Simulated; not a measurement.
# Hg2F2Pd3Sb, BLYP: a self-consistent calculation at fixed positions

Program: an electronic-structure code (development build), plane waves with its own PAW datasets. The cell is a stack of two films. It was generated, and needn't be a real material.

## Input

Lengths are in Å, energies in eV and positions fractional. Keys for the starting density, mixing and convergence are left out.

```yaml
crystal:
  lattice:
    - [3.837528, 0.044284, -0.00808]
    - [-0.044284, -3.845008, -0.029507]
    - [-0.020616, 0.075291, 9.834179]
  atoms:
    - { symbol: Hg, position: [0.566506, 0.211264, 0.384328] }
    - { symbol: Hg, position: [0.052675, 0.686987, 0.110185] }
    - { symbol: F, position: [0.557736, 0.206269, 0.171207] }
    - { symbol: F, position: [0.068379, 0.712009, 0.322538] }
    - { symbol: Pd, position: [0.156845, 0.439201, 0.848235] }
    - { symbol: Pd, position: [0.66026, 0.428104, 0.610207] }
    - { symbol: Pd, position: [0.662246, 0.943796, 0.846179] }
    - { symbol: Sb, position: [0.146018, 0.917447, 0.618995] }
kpoints:
  mp_grid: { grid: [5, 5, 2], shift: [0.5, 0.5, 0.0] }
magnetization:
  spin_polarized: false
scf:
  occupations: { method: fermi_dirac }
  lower_state_search: "off"
hamiltonian:
  pseudopotentials: { kind: paw }
  xc: blyp
basis:
  ecutwfc: 420
```

## Result

- Free energy: -56765.6825 eV per cell, -7095.7103 eV per atom (its zero depends on the PAW datasets)
- Energy extrapolated to zero smearing: -56765.6212 eV per cell
- Valence electrons: 123
- k-points at the start of the run: 26
- Spin: not polarised

Electrons near each atom are the smooth valence density's integral over a sphere (radii in Å: Hg 1.40, F 0.96, Pd 1.40, Sb 1.40). The spheres may overlap, only waves up to 11 Å⁻¹ are summed, and the values aren't ionic charges.

| Atom | Electrons |
|---|---|
| Hg 1 | 18.69 |
| Hg 2 | 18.49 |
| F 3 | 6.66 |
| F 4 | 6.68 |
| Pd 5 | 17.24 |
| Pd 6 | 17.55 |
| Pd 7 | 17.19 |
| Sb 8 | 13.14 |

Long-wave Fourier components of the smooth valence density, as its integral over the cell times exp(-iG·r), in electrons:

| h k l | d, Å | Re | Im |
|---|---|---|---|
| 0 0 1 | 9.833 | -3.12 | 11.8 |
| 0 0 2 | 4.917 | -8.99 | 1.60 |
| 0 1 0 | 3.844 | -5.01 | -1.77 |
| 1 0 0 | 3.837 | -0.21 | 4.30 |
| 0 1 -1 | 3.599 | -2.61 | 16.0 |
| 1 0 -1 | 3.580 | 17.7 | -8.50 |
| 1 0 1 | 3.569 | 14.8 | -8.44 |
| 0 1 1 | 3.562 | -2.83 | 15.3 |
| 0 0 3 | 3.278 | -11.0 | 3.43 |
| 0 1 -2 | 3.051 | -16.9 | -8.51 |
| 1 0 -2 | 3.031 | 2.92 | 14.9 |
| 1 0 2 | 3.018 | -3.15 | -12.4 |
| 0 1 2 | 3.006 | 12.1 | 7.80 |
| 1 -1 0 | 2.747 | -23.1 | -23.8 |

This state isn't known to be the ground state.
